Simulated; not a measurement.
# Na4Hg4, revPBE: a self-consistent calculation at fixed positions

Program: an electronic-structure code (development build), plane waves with its own PAW datasets. The cell matches entry 2310235 of the Crystallography Open Database, at 0.968 times its volume per atom.

## Input

Lengths are in Å, energies in eV and positions fractional. Keys for the starting density, mixing and convergence are left out.

```yaml
crystal:
  lattice:
    - [3.55666064, 5.3374643, 0.0]
    - [3.55666064, -5.3374643, 0.0]
    - [0.0, 0.0, -5.15443725]
  atoms:
    - { symbol: Na, position: [0.368, 0.632, 0.75] }
    - { symbol: Na, position: [0.632, 0.368, 0.25] }
    - { symbol: Hg, position: [0.3, 0.124, 0.75] }
    - { symbol: Hg, position: [0.7, 0.876, 0.25] }
    - { symbol: Hg, position: [0.124, 0.3, 0.25] }
    - { symbol: Hg, position: [0.876, 0.7, 0.75] }
    - { symbol: Na, position: [0.814, 0.186, 0.75] }
    - { symbol: Na, position: [0.186, 0.814, 0.25] }
kpoints:
  mp_grid: { grid: [3, 3, 4], shift: [0.0, 0.0, 0.5] }
magnetization:
  spin_polarized: false
scf:
  occupations: { method: fermi_dirac }
hamiltonian:
  pseudopotentials: { kind: paw }
  xc: revpbe
basis:
  ecutwfc: 420
```

## Result

- Free energy: -61250.7629 eV per cell, -7656.3454 eV per atom (its zero depends on the PAW datasets)
- Energy extrapolated to zero smearing: -61250.7301 eV per cell
- Valence electrons: 116
- k-points at the start of the run: 8
- Spin: not polarised

Electrons near each atom are the smooth valence density's integral over a sphere (radii in Å: Na 1.40, Hg 1.40). The spheres may overlap, only waves up to 11 Å⁻¹ are summed, and the values aren't ionic charges.

| Atom | Electrons |
|---|---|
| Na 1 | 8.28 |
| Na 2 | 8.28 |
| Hg 3 | 18.58 |
| Hg 4 | 18.58 |
| Hg 5 | 18.58 |
| Hg 6 | 18.58 |
| Na 7 | 8.31 |
| Na 8 | 8.31 |

Long-wave Fourier components of the smooth valence density, as its integral over the cell times exp(-iG·r), in electrons:

| h k l | d, Å | Re | Im |
|---|---|---|---|
| 1 0 0 | 5.920 | 9.53 | 0.00 |
| 0 1 0 | 5.920 | 9.53 | 0.00 |
| 1 -1 0 | 5.338 | 18.2 | 0.00 |
| 1 0 1 | 3.887 | 4.75 | 0.00 |
| 1 0 -1 | 3.887 | -4.75 | 0.00 |
| 0 1 1 | 3.887 | -4.75 | 0.00 |
| 0 1 -1 | 3.887 | 4.75 | 0.00 |
| 1 -1 1 | 3.708 | 27.4 | 0.00 |
| 1 -1 -1 | 3.708 | -27.4 | 0.00 |
| 1 1 0 | 3.557 | -22.2 | 0.00 |
| 2 -1 0 | 3.182 | -3.07 | 0.00 |
| 1 -2 0 | 3.182 | -3.07 | 0.00 |
| 2 0 0 | 2.960 | -29.9 | 0.00 |
| 0 2 0 | 2.960 | -29.9 | 0.00 |

This state isn't known to be the ground state.
